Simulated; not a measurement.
# Cu4Si8Tb4, r2SCAN: a self-consistent calculation at fixed positions

Program: an electronic-structure code (development build), plane waves with its own PAW datasets. The cell is a known structure type with other elements put in, at an estimated volume. It was generated, and needn't be a real material.

## Input

Lengths are in Å, energies in eV and positions fractional. Keys for the starting density, mixing and convergence are left out.

```yaml
crystal:
  lattice:
    - [12.796526, 0.0, 0.0]
    - [0.0, 3.786927, 0.0]
    - [0.0, 0.0, 5.983824]
  atoms:
    - { symbol: Cu, position: [0.4465, 0.25, 0.3919] }
    - { symbol: Cu, position: [0.0535, 0.75, 0.8919] }
    - { symbol: Cu, position: [0.9465, 0.25, 0.1081] }
    - { symbol: Cu, position: [0.5535, 0.75, 0.6081] }
    - { symbol: Si, position: [0.4623, 0.25, 0.7597] }
    - { symbol: Si, position: [0.0377, 0.75, 0.2597] }
    - { symbol: Si, position: [0.9623, 0.25, 0.7403] }
    - { symbol: Si, position: [0.5377, 0.75, 0.2403] }
    - { symbol: Tb, position: [0.13488, 0.25, 0.4925] }
    - { symbol: Tb, position: [0.36512, 0.75, 0.9925] }
    - { symbol: Tb, position: [0.63488, 0.25, 0.0075] }
    - { symbol: Tb, position: [0.86512, 0.75, 0.5075] }
    - { symbol: Si, position: [0.2934, 0.25, 0.231] }
    - { symbol: Si, position: [0.2066, 0.75, 0.731] }
    - { symbol: Si, position: [0.7934, 0.25, 0.269] }
    - { symbol: Si, position: [0.7066, 0.75, 0.769] }
kpoints:
  mp_grid: { grid: [2, 5, 3], shift: [0.5, 0.5, 0.5] }
magnetization:
  spin_polarized: false
scf:
  occupations: { method: methfessel_paxton, width: 0.0549 }
hamiltonian:
  pseudopotentials: { kind: paw }
  xc: r2scan
basis:
  ecutwfc: 500
```

## Result

- Free energy: -71433.9047 eV per cell, -4464.6190 eV per atom (its zero depends on the PAW datasets)
- Energy extrapolated to zero smearing: -71433.9052 eV per cell
- Valence electrons: 184
- k-points at the start of the run: 15 (the crystal's symmetry wasn't imposed)
- Spin: not polarised

Electrons near each atom are the smooth valence density's integral over a sphere (radii in Å: Cu 1.40, Si 1.40, Tb 1.40). The spheres may overlap, only waves up to 11 Å⁻¹ are summed, and the values aren't ionic charges.

| Atom | Electrons |
|---|---|
| Cu 1 | 19.03 |
| Cu 2 | 19.03 |
| Cu 3 | 19.03 |
| Cu 4 | 19.03 |
| Si 5 | 3.64 |
| Si 6 | 3.64 |
| Si 7 | 3.64 |
| Si 8 | 3.64 |
| Tb 9 | 17.30 |
| Tb 10 | 17.30 |
| Tb 11 | 17.30 |
| Tb 12 | 17.30 |
| Si 13 | 3.58 |
| Si 14 | 3.58 |
| Si 15 | 3.58 |
| Si 16 | 3.58 |

Long-wave Fourier components of the smooth valence density, as its integral over the cell times exp(-iG·r), in electrons:

| h k l | d, Å | Re | Im |
|---|---|---|---|
| 2 0 0 | 6.398 | 47.8 | 0.00 |
| 1 0 1 | 5.420 | 7.83 | 0.00 |
| 1 0 -1 | 5.420 | 7.83 | 0.00 |
| 2 0 1 | 4.370 | 23.8 | 0.00 |
| 2 0 -1 | 4.370 | -23.8 | 0.00 |
| 3 0 1 | 3.473 | 68.2 | 0.00 |
| 3 0 -1 | 3.473 | 68.2 | 0.00 |
| 2 1 0 | 3.259 | -5.94 | -0.02 |
| 2 -1 0 | 3.259 | 5.94 | -0.02 |
| 0 1 1 | 3.200 | -39.8 | -0.01 |
| 0 1 -1 | 3.200 | 39.8 | 0.01 |
| 4 0 0 | 3.199 | -28.5 | 0.00 |
| 1 1 1 | 3.104 | 49.9 | -0.03 |
| 1 1 -1 | 3.104 | 49.9 | -0.03 |

This state isn't known to be the ground state.
